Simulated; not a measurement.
# Br2F4C6Si, r2SCAN: a self-consistent calculation at fixed positions

Program: an electronic-structure code (development build), plane waves with its own PAW datasets. The cell is a crystal's, with a point defect. It was generated, and needn't be a real material.

## Input

Lengths are in Å, energies in eV and positions fractional. Keys for the starting density, mixing and convergence are left out.

```yaml
crystal:
  lattice:
    - [4.734951, 3.987191, -0.204787]
    - [4.875956, -4.153248, 0.12942]
    - [0.767306, 0.207878, -5.238929]
  atoms:
    - { symbol: Br, position: [0.22739, 0.270906, 0.368693] }
    - { symbol: Br, position: [0.78652, 0.762279, 0.589576] }
    - { symbol: F, position: [0.790915, 0.410512, 0.135948] }
    - { symbol: F, position: [0.573422, 0.194433, 0.837537] }
    - { symbol: F, position: [0.201423, 0.598887, 0.8144] }
    - { symbol: F, position: [0.422358, 0.792922, 0.191577] }
    - { symbol: C, position: [0.098, 0.089474, 0.169881] }
    - { symbol: C, position: [0.895888, 0.891824, 0.811876] }
    - { symbol: C, position: [0.889475, 0.227923, 0.04503] }
    - { symbol: C, position: [0.807029, 0.102124, 0.93368] }
    - { symbol: C, position: [0.099469, 0.83156, 0.893981] }
    - { symbol: C, position: [0.209883, 0.925847, 0.077318] }
    - { symbol: Si, position: [0.505184, 0.514465, 0.374144] }
kpoints:
  mp_grid: { grid: [3, 3, 4], shift: [0.5, 0.0, 0.0] }
magnetization:
  spin_polarized: false
scf:
  occupations: { method: fermi_dirac }
  lower_state_search: "off"
hamiltonian:
  pseudopotentials: { kind: paw }
  xc: r2scan
total_charge: 2
basis:
  ecutwfc: 500
```

## Result

- Free energy: -10966.8298 eV per cell, -843.6023 eV per atom (its zero depends on the PAW datasets)
- Energy extrapolated to zero smearing: -10966.8265 eV per cell
- Valence electrons: 68
- k-points at the start of the run: 19
- Spin: not polarised

Electrons near each atom are the smooth valence density's integral over a sphere (radii in Å: Br 1.40, F 0.96, C 1.06, Si 1.40). The spheres may overlap, only waves up to 11 Å⁻¹ are summed, and the values aren't ionic charges.

| Atom | Electrons |
|---|---|
| Br 1 | 6.07 |
| Br 2 | 6.28 |
| F 3 | 6.89 |
| F 4 | 6.61 |
| F 5 | 6.64 |
| F 6 | 6.65 |
| C 7 | 4.41 |
| C 8 | 4.44 |
| C 9 | 5.07 |
| C 10 | 4.49 |
| C 11 | 4.25 |
| C 12 | 4.48 |
| Si 13 | 2.64 |

Long-wave Fourier components of the smooth valence density, as its integral over the cell times exp(-iG·r), in electrons:

| h k l | d, Å | Re | Im |
|---|---|---|---|
| 0 1 0 | 6.315 | 3.76 | 0.12 |
| 1 0 0 | 6.031 | 4.26 | 0.03 |
| 0 0 1 | 5.219 | 17.0 | -0.67 |
| 1 1 0 | 4.745 | 9.90 | 0.29 |
| 1 0 1 | 4.303 | -0.12 | 4.58 |
| 0 1 1 | 4.101 | 0.88 | -2.12 |
| 1 -1 0 | 4.058 | -5.36 | -0.33 |
| 0 1 -1 | 3.950 | 9.49 | -5.16 |
| 1 1 1 | 3.818 | -12.0 | -2.35 |
| 1 0 -1 | 3.666 | 7.47 | -1.12 |
| 1 -1 1 | 3.341 | -11.7 | -3.96 |
| 1 1 -1 | 3.268 | 39.4 | -2.76 |
| 0 2 0 | 3.158 | -9.30 | 1.03 |
| 1 -1 -1 | 3.081 | -14.6 | 0.05 |

This state isn't known to be the ground state.
